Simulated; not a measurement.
# Ca16S15, r2SCAN: a self-consistent calculation at fixed positions

Program: an electronic-structure code (development build), plane waves with its own PAW datasets. The cell is a crystal's, with a point defect. It was generated, and needn't be a real material.

## Input

Lengths are in Å, energies in eV and positions fractional. Keys for the starting density, mixing and convergence are left out.

```yaml
crystal:
  lattice:
    - [-5.75538891, 5.75538891, 5.75538891]
    - [5.75538891, -5.75538891, 5.75538891]
    - [5.75538891, 5.75538891, -5.75538891]
  atoms:
    - { symbol: Ca, position: [0.0, 0.0, 0.0], spin: 0.1667 }
    - { symbol: Ca, position: [0.0, 0.25, 0.75], spin: 0.1667 }
    - { symbol: Ca, position: [0.0, 0.5, 0.5] }
    - { symbol: Ca, position: [0.0, 0.75, 0.25] }
    - { symbol: Ca, position: [0.25, 0.0, 0.75], spin: 0.1667 }
    - { symbol: Ca, position: [0.25, 0.25, 0.5] }
    - { symbol: Ca, position: [0.25, 0.5, 0.25], spin: 0.1667 }
    - { symbol: Ca, position: [0.25, 0.75, 0.0] }
    - { symbol: Ca, position: [0.5, 0.0, 0.5] }
    - { symbol: Ca, position: [0.5, 0.25, 0.25], spin: 0.1667 }
    - { symbol: Ca, position: [0.5, 0.5, 0.0], spin: 0.1667 }
    - { symbol: Ca, position: [0.5, 0.75, 0.75] }
    - { symbol: Ca, position: [0.75, 0.0, 0.25] }
    - { symbol: Ca, position: [0.75, 0.25, 0.0] }
    - { symbol: Ca, position: [0.75, 0.5, 0.75] }
    - { symbol: Ca, position: [0.75, 0.75, 0.5] }
    - { symbol: S, position: [0.5, 0.5, 0.5] }
    - { symbol: S, position: [0.5, 0.75, 0.25] }
    - { symbol: S, position: [0.5, 0.0, 0.0] }
    - { symbol: S, position: [0.5, 0.25, 0.75] }
    - { symbol: S, position: [0.75, 0.5, 0.25] }
    - { symbol: S, position: [0.75, 0.75, 0.0] }
    - { symbol: S, position: [0.75, 0.0, 0.75] }
    - { symbol: S, position: [0.75, 0.25, 0.5] }
    - { symbol: S, position: [0.0, 0.5, 0.0] }
    - { symbol: S, position: [0.0, 0.75, 0.75] }
    - { symbol: S, position: [0.0, 0.0, 0.5] }
    - { symbol: S, position: [0.0, 0.25, 0.25] }
    - { symbol: S, position: [0.25, 0.5, 0.75] }
    - { symbol: S, position: [0.25, 0.75, 0.5] }
    - { symbol: S, position: [0.25, 0.0, 0.25] }
kpoints:
  mp_grid: { grid: [3, 3, 3], shift: [0.0, 0.0, 0.0] }
magnetization:
  spin_polarized: true
scf:
  occupations: { method: fermi_dirac, width: 0.0114 }
hamiltonian:
  pseudopotentials: { kind: paw }
  xc: r2scan
basis:
  ecutwfc: 500
total_charge: 1
```

## Result

- Free energy: -42814.7497 eV per cell, -1381.1210 eV per atom (its zero depends on the PAW datasets)
- Energy extrapolated to zero smearing: -42814.7497 eV per cell
- Valence electrons: 249
- k-points at the start of the run: 4
- Spin: collinear

Electrons near each atom are the smooth valence density's integral over a sphere (radii in Å: Ca 1.40, S 1.32). The spheres may overlap, only waves up to 11 Å⁻¹ are summed, and the values aren't ionic charges. The spin moments are the program's own, from other spheres that don't overlap.

| Atom | Electrons | Spin moment, μB |
|---|---|---|
| Ca 1 | 8.37 | 0.02 |
| Ca 2 | 8.37 | 0.02 |
| Ca 3 | 8.39 | 0.00 |
| Ca 4 | 8.39 | 0.00 |
| Ca 5 | 8.37 | 0.02 |
| Ca 6 | 8.39 | 0.00 |
| Ca 7 | 8.37 | 0.02 |
| Ca 8 | 8.39 | 0.00 |
| Ca 9 | 8.39 | 0.00 |
| Ca 10 | 8.37 | 0.02 |
| Ca 11 | 8.37 | 0.02 |
| Ca 12 | 8.39 | 0.00 |
| Ca 13 | 8.39 | 0.00 |
| Ca 14 | 8.39 | 0.00 |
| Ca 15 | 8.39 | 0.00 |
| Ca 16 | 8.39 | 0.00 |
| S 17 | 5.39 | 0.01 |
| S 18 | 5.39 | 0.01 |
| S 19 | 5.39 | 0.01 |
| S 20 | 5.39 | 0.01 |
| S 21 | 5.39 | 0.01 |
| S 22 | 5.39 | 0.00 |
| S 23 | 5.39 | 0.01 |
| S 24 | 5.39 | 0.00 |
| S 25 | 5.39 | 0.01 |
| S 26 | 5.39 | 0.01 |
| S 27 | 5.39 | 0.01 |
| S 28 | 5.39 | 0.01 |
| S 29 | 5.39 | 0.01 |
| S 30 | 5.39 | 0.00 |
| S 31 | 5.39 | 0.01 |

Long-wave Fourier components of the smooth valence density, as its integral over the cell times exp(-iG·r), in electrons:

| h k l | d, Å | Re | Im |
|---|---|---|---|
| 0 0 1 | 8.139 | -5.60 | 0.00 |
| 0 1 0 | 8.139 | 0.00 | 5.60 |
| 0 1 -1 | 8.139 | 0.00 | 5.60 |
| 1 0 0 | 8.139 | 0.00 | 5.60 |
| 1 0 -1 | 8.139 | 0.00 | 5.60 |
| 1 -1 0 | 8.139 | -5.60 | 0.00 |
| 1 1 -1 | 5.755 | 5.09 | 0.00 |
| 1 -1 1 | 5.755 | -5.09 | 0.00 |
| 1 -1 -1 | 5.755 | -5.09 | 0.00 |
| 0 1 1 | 4.699 | 0.00 | 4.54 |
| 0 1 -2 | 4.699 | 0.00 | 4.54 |
| 0 2 -1 | 4.699 | 4.54 | 0.00 |
| 1 0 1 | 4.699 | 0.00 | 4.54 |
| 1 0 -2 | 4.699 | 0.00 | 4.54 |

This state isn't known to be the ground state.
